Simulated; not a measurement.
# Si2Cs4F12, a composed functional: a self-consistent calculation at fixed positions

Program: an electronic-structure code (development build), plane waves with its own PAW datasets. The cell is disordered. It was generated, and needn't be a real material.

## Input

Lengths are in Å, energies in eV and positions fractional. Keys for the starting density, mixing and convergence are left out.

```yaml
crystal:
  lattice:
    - [7.401147, 0.353924, 1.137911]
    - [0.426848, 7.195201, 0.135788]
    - [0.253668, -0.358622, 7.113386]
  atoms:
    - { symbol: Si, position: [0.548152, 0.07902, 0.382992] }
    - { symbol: Si, position: [0.160653, 0.631117, 0.554556] }
    - { symbol: Cs, position: [0.969762, 0.079354, 0.842214] }
    - { symbol: Cs, position: [0.539479, 0.739653, 0.685655] }
    - { symbol: Cs, position: [0.326749, 0.382227, 0.145028] }
    - { symbol: Cs, position: [0.808218, 0.611405, 0.12775] }
    - { symbol: F, position: [0.010457, 0.798581, 0.384642] }
    - { symbol: F, position: [0.174059, 0.932538, 0.454277] }
    - { symbol: F, position: [0.3167, 0.977301, 0.215571] }
    - { symbol: F, position: [0.068635, 0.028665, 0.255912] }
    - { symbol: F, position: [0.359109, 0.124311, 0.80319] }
    - { symbol: F, position: [0.109341, 0.176267, 0.443732] }
    - { symbol: F, position: [0.952774, 0.488382, 0.716598] }
    - { symbol: F, position: [0.796593, 0.138466, 0.491888] }
    - { symbol: F, position: [0.57157, 0.107103, 0.872002] }
    - { symbol: F, position: [0.165782, 0.704735, 0.89824] }
    - { symbol: F, position: [0.13798, 0.807209, 0.133167] }
    - { symbol: F, position: [0.519043, 0.262245, 0.679546] }
kpoints:
  mp_grid: { grid: [3, 3, 3], shift: [0.5, 0.0, 0.5] }
magnetization:
  spin_polarized: false
scf:
  occupations: { method: methfessel_paxton, width: 0.1351 }
  lower_state_search: "off"
hamiltonian:
  pseudopotentials: { kind: paw }
  xc: { exchange: { pbe: 0.57, rpw86: 0.43 }, correlation: pbe }
basis:
  ecutwfc: 420
```

## Result

- Free energy: -33773.5170 eV per cell, -1876.3065 eV per atom (its zero depends on the PAW datasets)
- Energy extrapolated to zero smearing: -33773.5113 eV per cell
- Valence electrons: 128
- k-points at the start of the run: 14
- Spin: not polarised

Electrons near each atom are the smooth valence density's integral over a sphere (radii in Å: Si 1.40, Cs 1.40, F 0.96). The spheres may overlap, only waves up to 11 Å⁻¹ are summed, and the values aren't ionic charges.

| Atom | Electrons |
|---|---|
| Si 1 | 2.49 |
| Si 2 | 2.68 |
| Cs 3 | 6.68 |
| Cs 4 | 6.68 |
| Cs 5 | 6.68 |
| Cs 6 | 6.67 |
| F 7 | 6.65 |
| F 8 | 6.63 |
| F 9 | 6.60 |
| F 10 | 6.54 |
| F 11 | 6.59 |
| F 12 | 6.56 |
| F 13 | 6.62 |
| F 14 | 6.57 |
| F 15 | 6.60 |
| F 16 | 6.61 |
| F 17 | 6.57 |
| F 18 | 6.57 |

Long-wave Fourier components of the smooth valence density, as its integral over the cell times exp(-iG·r), in electrons:

| h k l | d, Å | Re | Im |
|---|---|---|---|
| 1 0 0 | 7.319 | 15.7 | -22.1 |
| 0 1 0 | 7.157 | 28.1 | -1.64 |
| 0 0 1 | 6.996 | -5.61 | 1.68 |
| 1 0 1 | 5.614 | -21.0 | -21.1 |
| 1 1 0 | 5.442 | 8.85 | 3.78 |
| 0 1 -1 | 5.134 | -20.8 | 16.4 |
| 0 1 1 | 4.881 | 3.40 | -2.98 |
| 1 -1 0 | 4.844 | -5.99 | -28.7 |
| 1 0 -1 | 4.639 | 4.56 | 12.5 |
| 1 1 1 | 4.525 | -15.7 | -3.78 |
| 1 -1 1 | 4.317 | -15.3 | -22.4 |
| 1 1 -1 | 4.098 | 0.87 | 19.5 |
| 1 -1 -1 | 3.716 | 2.34 | 10.7 |
| 2 0 0 | 3.659 | 10.2 | -12.0 |

This state isn't known to be the ground state.
